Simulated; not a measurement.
# IrMn3P, r2SCAN: a self-consistent calculation at fixed positions

Program: an electronic-structure code (development build), plane waves with its own PAW datasets. The cell is a known structure type with other elements put in, at an estimated volume. It was generated, and needn't be a real material.

## Input

Lengths are in Å, energies in eV and positions fractional. Keys for the starting density, mixing and convergence are left out.

```yaml
crystal:
  lattice:
    - [4.13348, 0.0, 0.0]
    - [0.0, 4.13348, 0.0]
    - [0.0, 0.0, 4.13348]
  atoms:
    - { symbol: Ir, position: [0.0, 0.0, 0.0] }
    - { symbol: Mn, position: [0.0, 0.5, 0.5] }
    - { symbol: Mn, position: [0.5, 0.0, 0.5] }
    - { symbol: Mn, position: [0.5, 0.5, 0.0] }
    - { symbol: P, position: [0.5, 0.5, 0.5] }
kpoints:
  mp_grid: { grid: [4, 4, 4], shift: [0.5, 0.5, 0.5] }
magnetization:
  spin_polarized: false
scf:
  occupations: { method: fermi_dirac }
  lower_state_search: "off"
hamiltonian:
  pseudopotentials: { kind: paw }
  xc: r2scan
basis:
  ecutwfc: 500
```

## Result

- Free energy: -24415.1375 eV per cell, -4883.0275 eV per atom (its zero depends on the PAW datasets)
- Energy extrapolated to zero smearing: -24414.9836 eV per cell
- Valence electrons: 67
- k-points at the start of the run: 4
- Spin: not polarised

Electrons near each atom are the smooth valence density's integral over a sphere (radii in Å: Ir 1.40, Mn 1.40, P 1.39). The spheres may overlap, only waves up to 11 Å⁻¹ are summed, and the values aren't ionic charges.

| Atom | Electrons |
|---|---|
| Ir 1 | 15.62 |
| Mn 2 | 14.95 |
| Mn 3 | 14.95 |
| Mn 4 | 14.95 |
| P 5 | 6.60 |

Long-wave Fourier components of the smooth valence density, as its integral over the cell times exp(-iG·r), in electrons:

| h k l | d, Å | Re | Im |
|---|---|---|---|
| 0 0 1 | 4.133 | -2.45 | 0.00 |
| 0 1 0 | 4.133 | -2.45 | 0.00 |
| 1 0 0 | 4.133 | -2.45 | 0.00 |
| 0 1 1 | 2.923 | 1.16 | 0.00 |
| 0 1 -1 | 2.923 | 1.16 | 0.00 |
| 1 0 1 | 2.923 | 1.16 | 0.00 |
| 1 0 -1 | 2.923 | 1.16 | 0.00 |
| 1 1 0 | 2.923 | 1.16 | 0.00 |
| 1 -1 0 | 2.923 | 1.16 | 0.00 |
| 1 1 1 | 2.386 | 32.9 | 0.00 |
| 1 1 -1 | 2.386 | 32.9 | 0.00 |
| 1 -1 1 | 2.386 | 32.9 | 0.00 |
| 1 -1 -1 | 2.386 | 32.9 | 0.00 |
| 0 0 2 | 2.067 | 29.6 | 0.00 |

This state isn't known to be the ground state.
